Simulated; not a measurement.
# Ni2Mn2O8, PBE +U: a self-consistent calculation at fixed positions

Program: an electronic-structure code (development build), plane waves with its own PAW datasets. The cell is a known structure type with other elements put in, at an estimated volume. It was generated, and needn't be a real material.

## Input

Lengths are in Å, energies in eV and positions fractional. Keys for the starting density, mixing and convergence are left out.

```yaml
crystal:
  lattice:
    - [0.0, 3.66385254, 0.0]
    - [5.9267632, -1.83192627, 0.0]
    - [1.92430943, 0.0, -6.06620276]
  atoms:
    - { symbol: Ni, position: [0.1947, 0.3894, 0.1998] }
    - { symbol: Ni, position: [0.8053, 0.6106, 0.8002] }
    - { symbol: Mn, position: [0.1026, 0.2052, 0.7678] }
    - { symbol: Mn, position: [0.8974, 0.7948, 0.2322] }
    - { symbol: O, position: [0.263, 0.526, 0.857] }
    - { symbol: O, position: [0.737, 0.474, 0.143] }
    - { symbol: O, position: [0.36, 0.72, 0.202] }
    - { symbol: O, position: [0.64, 0.28, 0.798] }
    - { symbol: O, position: [0.059, 0.118, 0.133] }
    - { symbol: O, position: [0.941, 0.882, 0.867] }
    - { symbol: O, position: [0.137, 0.274, 0.488] }
    - { symbol: O, position: [0.863, 0.726, 0.512] }
kpoints:
  mp_grid: { grid: [5, 3, 3], shift: [0.5, 0.0, 0.5] }
magnetization:
  spin_polarized: true
scf:
  occupations: { method: fermi_dirac }
hamiltonian:
  pseudopotentials: { kind: paw }
  xc: pbe
  hubbard:
    projectors: all-electron-ortho-atomic
    sites:
      - { species: Mn, l: d, u_eff: 1.58 }
      - { species: Ni, l: d, u_eff: 6.23 }
basis:
  ecutwfc: 420
```

## Result

- Free energy: -24000.1740 eV per cell, -2000.0145 eV per atom (its zero depends on the PAW datasets)
- Energy extrapolated to zero smearing: -24000.0622 eV per cell
- Valence electrons: 114
- k-points at the start of the run: 23
- Spin: collinear
- Total spin moment of the cell: about 6.0 μB

Electrons near each atom are the smooth valence density's integral over a sphere (radii in Å: Ni 1.38, Mn 1.40, O 0.95). The spheres may overlap, only waves up to 11 Å⁻¹ are summed, and the values aren't ionic charges. The spin moments are the program's own, from other spheres that don't overlap.

| Atom | Electrons | Spin moment, μB |
|---|---|---|
| Ni 1 | 18.95 | 1.18 |
| Ni 2 | 18.95 | 1.18 |
| Mn 3 | 15.78 | 2.10 |
| Mn 4 | 15.78 | 2.10 |
| O 5 | 5.63 | -0.27 |
| O 6 | 5.63 | -0.27 |
| O 7 | 5.64 | -0.21 |
| O 8 | 5.64 | -0.21 |
| O 9 | 5.66 | -0.15 |
| O 10 | 5.66 | -0.15 |
| O 11 | 5.69 | -0.15 |
| O 12 | 5.69 | -0.15 |

Long-wave Fourier components of the smooth valence density, as its integral over the cell times exp(-iG·r), in electrons:

| h k l | d, Å | Re | Im |
|---|---|---|---|
| 0 0 1 | 6.066 | 19.8 | 0.00 |
| 0 1 0 | 5.649 | -24.1 | 0.00 |
| 0 1 1 | 4.947 | 0.34 | 0.00 |
| 0 1 -1 | 3.624 | -12.5 | 0.00 |
| 1 0 0 | 3.485 | 35.5 | 0.00 |
| 1 -1 0 | 3.485 | 35.5 | 0.00 |
| 1 0 1 | 3.152 | -12.2 | 0.00 |
| 1 -1 -1 | 3.152 | -12.2 | 0.00 |
| 0 1 2 | 3.090 | 5.55 | 0.00 |
| 0 0 2 | 3.033 | -42.9 | 0.00 |
| 0 2 1 | 2.921 | 39.2 | 0.00 |
| 1 0 -1 | 2.907 | 16.3 | 0.00 |
| 1 -1 1 | 2.907 | 16.3 | 0.00 |
| 0 2 0 | 2.825 | -19.1 | 0.00 |

This state isn't known to be the ground state.
